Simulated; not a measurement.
# HoO5Bi2, PBE: a self-consistent calculation at fixed positions

Program: an electronic-structure code (development build), plane waves with its own PAW datasets. The cell is a known structure type with other elements put in, then strained and with its atoms displaced. It was generated, and needn't be a real material.

## Input

Lengths are in Å, energies in eV and positions fractional. Keys for the starting density, mixing and convergence are left out.

```yaml
crystal:
  lattice:
    - [3.711722, -0.006209, 0.045649]
    - [-0.006209, 3.70318, -0.052452]
    - [0.105368, -0.121069, 8.747677]
  atoms:
    - { symbol: Ho, position: [0.940367, 0.999161, 0.996363] }
    - { symbol: O, position: [0.022582, 0.975203, 0.506266] }
    - { symbol: O, position: [0.548113, 0.9709, 0.845208] }
    - { symbol: O, position: [0.043045, 0.497623, 0.822846] }
    - { symbol: O, position: [0.552675, 0.034189, 0.171361] }
    - { symbol: O, position: [0.98181, 0.549776, 0.141023] }
    - { symbol: Bi, position: [0.530178, 0.509543, 0.729541] }
    - { symbol: Bi, position: [0.538762, 0.506153, 0.283694] }
kpoints:
  mp_grid: { grid: [5, 5, 2], shift: [0.0, 0.0, 0.0] }
magnetization:
  spin_polarized: false
scf:
  occupations: { method: fermi_dirac }
  lower_state_search: "off"
hamiltonian:
  pseudopotentials: { kind: paw }
  xc: pbe
basis:
  ecutwfc: 420
```

## Result

- Free energy: -38944.0202 eV per cell, -4868.0025 eV per atom (its zero depends on the PAW datasets)
- Energy extrapolated to zero smearing: -38943.6357 eV per cell
- Valence electrons: 81
- k-points at the start of the run: 26
- Spin: not polarised

Electrons near each atom are the smooth valence density's integral over a sphere (radii in Å: Ho 1.40, O 0.95, Bi 1.40). The spheres may overlap, only waves up to 11 Å⁻¹ are summed, and the values aren't ionic charges.

| Atom | Electrons |
|---|---|
| Ho 1 | 19.43 |
| O 2 | 5.30 |
| O 3 | 5.88 |
| O 4 | 5.84 |
| O 5 | 5.84 |
| O 6 | 5.78 |
| Bi 7 | 13.20 |
| Bi 8 | 12.96 |

Long-wave Fourier components of the smooth valence density, as its integral over the cell times exp(-iG·r), in electrons:

| h k l | d, Å | Re | Im |
|---|---|---|---|
| 0 0 1 | 8.743 | 21.4 | 1.27 |
| 0 0 2 | 4.372 | -7.11 | 1.45 |
| 1 0 0 | 3.711 | 1.21 | 11.3 |
| 0 1 0 | 3.702 | 1.57 | 3.11 |
| 1 0 1 | 3.446 | 14.5 | 7.75 |
| 0 1 -1 | 3.444 | 13.6 | 0.73 |
| 1 0 -1 | 3.386 | 10.2 | 5.72 |
| 0 1 1 | 3.375 | 12.3 | -0.53 |
| 0 0 3 | 2.914 | -0.68 | -1.09 |
| 0 1 -2 | 2.865 | 31.1 | -0.15 |
| 1 0 2 | 2.864 | 31.3 | -1.68 |
| 1 0 -2 | 2.796 | 29.0 | 2.75 |
| 0 1 2 | 2.787 | 30.0 | 0.24 |
| 1 -1 0 | 2.625 | 13.1 | 2.89 |

This state isn't known to be the ground state.
